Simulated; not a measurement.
# Re4N8, r2SCAN: a self-consistent calculation at fixed positions

Program: an electronic-structure code (development build), plane waves with its own PAW datasets. The cell is a slab in vacuum. It was generated, and needn't be a real material.

## Input

Lengths are in Å, energies in eV and positions fractional. Keys for the starting density, mixing and convergence are left out.

```yaml
crystal:
  lattice:
    - [8.073185, 0.0, 0.0]
    - [-0.775115, 3.59924, 0.0]
    - [0.0, 0.0, 19.259354]
  atoms:
    - { symbol: Re, position: [0.759925, 0.260283, 0.048307] }
    - { symbol: Re, position: [0.430083, 0.314273, 0.182393] }
    - { symbol: Re, position: [0.384976, 0.563428, 0.041184] }
    - { symbol: Re, position: [0.02388, 0.070742, 0.118098] }
    - { symbol: "N", position: [0.205174, 0.899222, 0.167156] }
    - { symbol: "N", position: [0.687244, 0.499607, 0.149627] }
    - { symbol: "N", position: [0.247105, 0.548302, 0.134538] }
    - { symbol: "N", position: [0.759925, 0.914662, 0.1464] }
    - { symbol: "N", position: [0.495221, 0.105277, 0.074989] }
    - { symbol: "N", position: [0.967156, 0.611937, 0.072175] }
    - { symbol: "N", position: [0.66879, 0.740853, 0.021294] }
    - { symbol: "N", position: [0.17945, 0.201593, 0.024579] }
kpoints:
  mp_grid: { grid: [3, 5, 1], shift: [0.5, 0.0, 0.0] }
magnetization:
  spin_polarized: false
scf:
  occupations: { method: fermi_dirac }
  lower_state_search: "off"
hamiltonian:
  pseudopotentials: { kind: paw }
  xc: r2scan
basis:
  ecutwfc: 500
```

## Result

- Free energy: -46585.5716 eV per cell, -3882.1310 eV per atom (its zero depends on the PAW datasets)
- Energy extrapolated to zero smearing: -46585.4300 eV per cell
- Valence electrons: 100
- k-points at the start of the run: 8
- Spin: not polarised

Electrons near each atom are the smooth valence density's integral over a sphere (radii in Å: Re 1.40, N 1.02). The spheres may overlap, only waves up to 11 Å⁻¹ are summed, and the values aren't ionic charges.

| Atom | Electrons |
|---|---|
| Re 1 | 13.93 |
| Re 2 | 13.46 |
| Re 3 | 13.71 |
| Re 4 | 14.03 |
| N 5 | 4.99 |
| N 6 | 4.81 |
| N 7 | 5.01 |
| N 8 | 4.81 |
| N 9 | 4.82 |
| N 10 | 5.01 |
| N 11 | 4.86 |
| N 12 | 4.71 |

Long-wave Fourier components of the smooth valence density, as the integral over the cell of the density times exp(-iG·r), in electrons:

| h k l | d, Å | Re | Im |
|---|---|---|---|
| 0 0 1 | 19.259 | 75.6 | -53.3 |
| 0 0 2 | 9.630 | 24.9 | -67.9 |
| 1 0 0 | 7.892 | -8.55 | -2.65 |
| 1 0 1 | 7.303 | -9.23 | 5.51 |
| 1 0 -1 | 7.303 | 0.07 | -3.51 |
| 0 0 3 | 6.420 | -10.0 | -44.2 |
| 1 0 2 | 6.104 | -1.68 | 7.95 |
| 1 0 -2 | 6.104 | 3.04 | 6.18 |
| 1 0 3 | 4.980 | 2.13 | 1.48 |
| 1 0 -3 | 4.980 | -7.21 | 13.5 |
| 0 0 4 | 4.815 | -11.5 | -14.8 |
| 1 0 4 | 4.110 | -3.64 | -3.38 |
| 1 0 -4 | 4.110 | -20.6 | 6.45 |
| 2 0 0 | 3.946 | -3.61 | 6.90 |

This state isn't known to be the ground state.
